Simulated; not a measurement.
# S4Sb4I4, PBE: a self-consistent calculation at fixed positions

Program: an electronic-structure code (development build), plane waves with its own PAW datasets. The cell is disordered. It was generated, and needn't be a real material.

## Input

Lengths are in Å, energies in eV and positions fractional. Keys for the starting density, mixing and convergence are left out.

```yaml
crystal:
  lattice:
    - [7.641972, 1.436191, 0.712057]
    - [-0.127098, 5.921474, 0.526135]
    - [0.121534, -0.83381, 8.072462]
  atoms:
    - { symbol: S, position: [0.785616, 0.38418, 0.847562] }
    - { symbol: S, position: [0.806408, 0.594125, 0.53937] }
    - { symbol: S, position: [0.16341, 0.536867, 0.430411] }
    - { symbol: S, position: [0.252304, 0.449064, 0.929754] }
    - { symbol: Sb, position: [0.188195, 0.950988, 0.056835] }
    - { symbol: Sb, position: [0.412917, 0.843028, 0.515457] }
    - { symbol: Sb, position: [0.84602, 0.017328, 0.338904] }
    - { symbol: Sb, position: [0.464239, 0.247589, 0.212867] }
    - { symbol: I, position: [0.515647, 0.316633, 0.6182] }
    - { symbol: I, position: [0.917117, 0.497626, 0.168415] }
    - { symbol: I, position: [0.006804, 0.929613, 0.702587] }
    - { symbol: I, position: [0.612348, 0.903378, 0.885949] }
kpoints:
  mp_grid: { grid: [3, 3, 3], shift: [0.5, 0.0, 0.5] }
magnetization:
  spin_polarized: false
scf:
  occupations: { method: fermi_dirac }
  lower_state_search: "off"
hamiltonian:
  pseudopotentials: { kind: paw }
  xc: pbe
basis:
  ecutwfc: 420
```

## Result

- Free energy: -59591.1419 eV per cell, -4965.9285 eV per atom (its zero depends on the PAW datasets)
- Energy extrapolated to zero smearing: -59590.9849 eV per cell
- Valence electrons: 152
- k-points at the start of the run: 14
- Spin: not polarised

Electrons near each atom are the smooth valence density's integral over a sphere (radii in Å: S 1.32, Sb 1.40, I 1.40). The spheres may overlap, only waves up to 11 Å⁻¹ are summed, and the values aren't ionic charges.

| Atom | Electrons |
|---|---|
| S 1 | 4.93 |
| S 2 | 4.97 |
| S 3 | 4.99 |
| S 4 | 4.97 |
| Sb 5 | 12.73 |
| Sb 6 | 12.74 |
| Sb 7 | 12.79 |
| Sb 8 | 12.77 |
| I 9 | 14.96 |
| I 10 | 14.91 |
| I 11 | 14.93 |
| I 12 | 14.98 |

Long-wave Fourier components of the smooth valence density, as its integral over the cell times exp(-iG·r), in electrons:

| h k l | d, Å | Re | Im |
|---|---|---|---|
| 0 0 1 | 8.082 | -3.59 | -0.41 |
| 1 0 0 | 7.663 | -4.56 | 7.42 |
| 0 1 0 | 5.857 | 19.4 | 0.40 |
| 1 0 1 | 5.830 | 7.06 | -13.7 |
| 1 0 -1 | 5.326 | 11.2 | 7.40 |
| 1 1 0 | 5.096 | 1.86 | 13.3 |
| 0 1 -1 | 4.811 | 13.6 | -11.5 |
| 0 1 1 | 4.676 | -9.93 | 8.63 |
| 1 1 1 | 4.378 | -16.0 | 0.83 |
| 1 -1 0 | 4.309 | -4.48 | -18.8 |
| 1 1 -1 | 4.246 | -16.5 | -21.8 |
| 0 0 2 | 4.041 | -2.74 | -14.2 |
| 1 -1 1 | 3.923 | -8.28 | 9.40 |
| 2 0 0 | 3.831 | 23.5 | 12.0 |

This state isn't known to be the ground state.
